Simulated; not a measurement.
# Rh8C16Ce7, PBEsol: a self-consistent calculation at fixed positions

Program: an electronic-structure code (development build), plane waves with its own PAW datasets. The cell is a crystal's, with a point defect. It was generated, and needn't be a real material.

## Input

Lengths are in Å, energies in eV and positions fractional. Keys for the starting density, mixing and convergence are left out.

```yaml
crystal:
  lattice:
    - [7.887203, -0.043618, -0.02698]
    - [-0.021809, 3.967713, 0.03297]
    - [3.891146, 0.10639, 15.416015]
  atoms:
    - { symbol: Rh, position: [0.273733, 0.159266, 0.595325] }
    - { symbol: Rh, position: [0.774877, 0.155428, 0.592928] }
    - { symbol: Rh, position: [0.248558, 0.139764, 0.343181] }
    - { symbol: Rh, position: [0.749311, 0.148944, 0.344297] }
    - { symbol: Rh, position: [0.382521, 0.848078, 0.091536] }
    - { symbol: Rh, position: [0.873146, 0.83908, 0.098052] }
    - { symbol: Rh, position: [0.153896, 0.847783, 0.843722] }
    - { symbol: Rh, position: [0.653537, 0.848967, 0.845629] }
    - { symbol: C, position: [0.341068, 0.174881, 0.459734] }
    - { symbol: C, position: [0.843578, 0.171673, 0.461521] }
    - { symbol: C, position: [0.317973, 0.152683, 0.210389] }
    - { symbol: C, position: [0.809624, 0.15458, 0.212562] }
    - { symbol: C, position: [0.444889, 0.830155, 0.96045] }
    - { symbol: C, position: [0.944347, 0.831372, 0.962865] }
    - { symbol: C, position: [0.22922, 0.856537, 0.708655] }
    - { symbol: C, position: [0.732282, 0.855816, 0.707448] }
    - { symbol: C, position: [0.25284, 0.652115, 0.637584] }
    - { symbol: C, position: [0.754295, 0.654216, 0.638252] }
    - { symbol: C, position: [0.482458, 0.150048, 0.385636] }
    - { symbol: C, position: [0.980283, 0.14516, 0.384431] }
    - { symbol: C, position: [0.360058, 0.347607, 0.136255] }
    - { symbol: C, position: [0.861641, 0.353483, 0.135717] }
    - { symbol: C, position: [0.377538, 0.842267, 0.885875] }
    - { symbol: C, position: [0.879955, 0.846853, 0.885274] }
    - { symbol: Ce, position: [0.170753, 0.350424, 0.001158] }
    - { symbol: Ce, position: [0.676291, 0.363734, 0.000282] }
    - { symbol: Ce, position: [0.452176, 0.348541, 0.748561] }
    - { symbol: Ce, position: [0.949187, 0.34784, 0.751737] }
    - { symbol: Ce, position: [0.572311, 0.647299, 0.500808] }
    - { symbol: Ce, position: [0.049314, 0.645824, 0.251252] }
    - { symbol: Ce, position: [0.54615, 0.659869, 0.25139] }
kpoints:
  mp_grid: { grid: [3, 5, 2], shift: [0.0, 0.5, 0.5] }
magnetization:
  spin_polarized: false
scf:
  occupations: { method: gaussian, width: 0.1121 }
  lower_state_search: "off"
hamiltonian:
  pseudopotentials: { kind: paw }
  xc: pbesol
total_charge: 1
basis:
  ecutwfc: 420
```

## Result

- Free energy: -100066.0749 eV per cell, -3227.9379 eV per atom (its zero depends on the PAW datasets)
- Energy extrapolated to zero smearing: -100065.9385 eV per cell
- Valence electrons: 283
- k-points at the start of the run: 15
- Spin: not polarised

Electrons near each atom are the smooth valence density's integral over a sphere (radii in Å: Rh 1.40, C 1.06, Ce 1.40). The spheres may overlap, only waves up to 11 Å⁻¹ are summed, and the values aren't ionic charges.

| Atom | Electrons |
|---|---|
| Rh 1 | 16.52 |
| Rh 2 | 16.56 |
| Rh 3 | 16.57 |
| Rh 4 | 16.70 |
| Rh 5 | 16.64 |
| Rh 6 | 16.66 |
| Rh 7 | 16.65 |
| Rh 8 | 16.64 |
| C 9 | 3.96 |
| C 10 | 3.97 |
| C 11 | 4.14 |
| C 12 | 4.08 |
| C 13 | 4.10 |
| C 14 | 4.01 |
| C 15 | 4.16 |
| C 16 | 4.19 |
| C 17 | 4.11 |
| C 18 | 4.15 |
| C 19 | 4.10 |
| C 20 | 4.01 |
| C 21 | 4.15 |
| C 22 | 4.11 |
| C 23 | 4.10 |
| C 24 | 4.06 |
| Ce 25 | 9.25 |
| Ce 26 | 9.26 |
| Ce 27 | 9.24 |
| Ce 28 | 9.24 |
| Ce 29 | 9.21 |
| Ce 30 | 9.24 |
| Ce 31 | 9.26 |

Long-wave Fourier components of the smooth valence density, as its integral over the cell times exp(-iG·r), in electrons:

| h k l | d, Å | Re | Im |
|---|---|---|---|
| 0 0 1 | 15.428 | 11.3 | -0.32 |
| 0 0 2 | 7.714 | -10.4 | -0.13 |
| 1 0 0 | 7.653 | -9.25 | 5.21 |
| 1 0 1 | 7.629 | 8.99 | -3.90 |
| 1 0 -1 | 6.279 | 7.04 | -3.81 |
| 1 0 2 | 6.238 | -8.43 | 4.94 |
| 0 0 3 | 5.143 | 8.89 | 0.53 |
| 1 0 -2 | 4.876 | -8.13 | 3.35 |
| 1 0 3 | 4.844 | 5.97 | -4.89 |
| 0 1 0 | 3.967 | 44.0 | -4.35 |
| 2 0 1 | 3.943 | 46.2 | -4.72 |
| 1 0 -3 | 3.859 | 4.54 | -4.49 |
| 0 1 1 | 3.858 | -18.2 | 50.2 |
| 0 0 4 | 3.857 | -37.0 | -46.5 |

This state isn't known to be the ground state.
